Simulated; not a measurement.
# CuSbBa2O6, PBE: a self-consistent calculation at fixed positions

Program: an electronic-structure code (development build), plane waves with its own PAW datasets. The cell is a known structure type with other elements put in, at an estimated volume. It was generated, and needn't be a real material.

## Input

Lengths are in Å, energies in eV and positions fractional. Keys for the starting density, mixing and convergence are left out.

```yaml
crystal:
  lattice:
    - [0.0, 3.94794762, 3.94794762]
    - [3.94794762, 0.0, 3.94794762]
    - [3.94794762, 3.94794762, 0.0]
  atoms:
    - { symbol: Cu, position: [0.0, 0.0, 0.0], spin: 2.0 }
    - { symbol: Sb, position: [0.5, 0.5, 0.5] }
    - { symbol: Ba, position: [0.25, 0.25, 0.25] }
    - { symbol: Ba, position: [0.75, 0.75, 0.75] }
    - { symbol: O, position: [0.750763205, 0.249236795, 0.249236795] }
    - { symbol: O, position: [0.249236795, 0.750763205, 0.750763205] }
    - { symbol: O, position: [0.249236795, 0.750763205, 0.249236795] }
    - { symbol: O, position: [0.750763205, 0.249236795, 0.750763205] }
    - { symbol: O, position: [0.249236795, 0.249236795, 0.750763205] }
    - { symbol: O, position: [0.750763205, 0.750763205, 0.249236795] }
kpoints:
  mp_grid: { grid: [4, 4, 4], shift: [0.0, 0.0, 0.0] }
magnetization:
  spin_polarized: true
scf:
  occupations: { method: fermi_dirac, width: 0.0232 }
hamiltonian:
  pseudopotentials: { kind: paw }
  xc: pbe
basis:
  ecutwfc: 420
```

## Result

- Free energy: -28415.3098 eV per cell, -2841.5310 eV per atom (its zero depends on the PAW datasets)
- Energy extrapolated to zero smearing: -28415.3085 eV per cell
- Valence electrons: 90
- k-points at the start of the run: 8
- Spin: collinear
- Total spin moment of the cell: about 0.4 μB

Electrons near each atom are the smooth valence density's integral over a sphere (radii in Å: Cu 1.40, Sb 1.40, Ba 1.40, O 0.95). The spheres may overlap, only waves up to 11 Å⁻¹ are summed, and the values aren't ionic charges. The spin moments are the program's own, from other spheres that don't overlap.

| Atom | Electrons | Spin moment, μB |
|---|---|---|
| Cu 1 | 19.29 | 0.20 |
| Sb 2 | 14.05 | 0.00 |
| Ba 3 | 7.48 | 0.00 |
| Ba 4 | 7.48 | 0.00 |
| O 5 | 5.73 | 0.03 |
| O 6 | 5.73 | 0.03 |
| O 7 | 5.73 | 0.03 |
| O 8 | 5.73 | 0.03 |
| O 9 | 5.73 | 0.03 |
| O 10 | 5.73 | 0.03 |

Long-wave Fourier components of the smooth valence density, as its integral over the cell times exp(-iG·r), in electrons:

| h k l | d, Å | Re | Im |
|---|---|---|---|
| 0 1 0 | 4.559 | 5.35 | 0.00 |
| 1 0 0 | 4.559 | 5.35 | 0.00 |
| 0 0 1 | 4.559 | 5.35 | 0.00 |
| 1 1 1 | 4.559 | 5.35 | 0.00 |
| 0 1 1 | 3.948 | 26.2 | 0.00 |
| 1 0 1 | 3.948 | 26.2 | 0.00 |
| 1 1 0 | 3.948 | 26.2 | 0.00 |
| 0 1 -1 | 2.792 | 19.4 | 0.00 |
| 1 0 -1 | 2.792 | 19.4 | 0.00 |
| 1 -1 0 | 2.792 | 19.4 | 0.00 |
| 1 2 1 | 2.792 | 19.4 | 0.00 |
| 2 1 1 | 2.792 | 19.4 | 0.00 |
| 1 1 2 | 2.792 | 19.4 | 0.00 |
| 1 -1 1 | 2.381 | 5.59 | 0.00 |

This state isn't known to be the ground state.
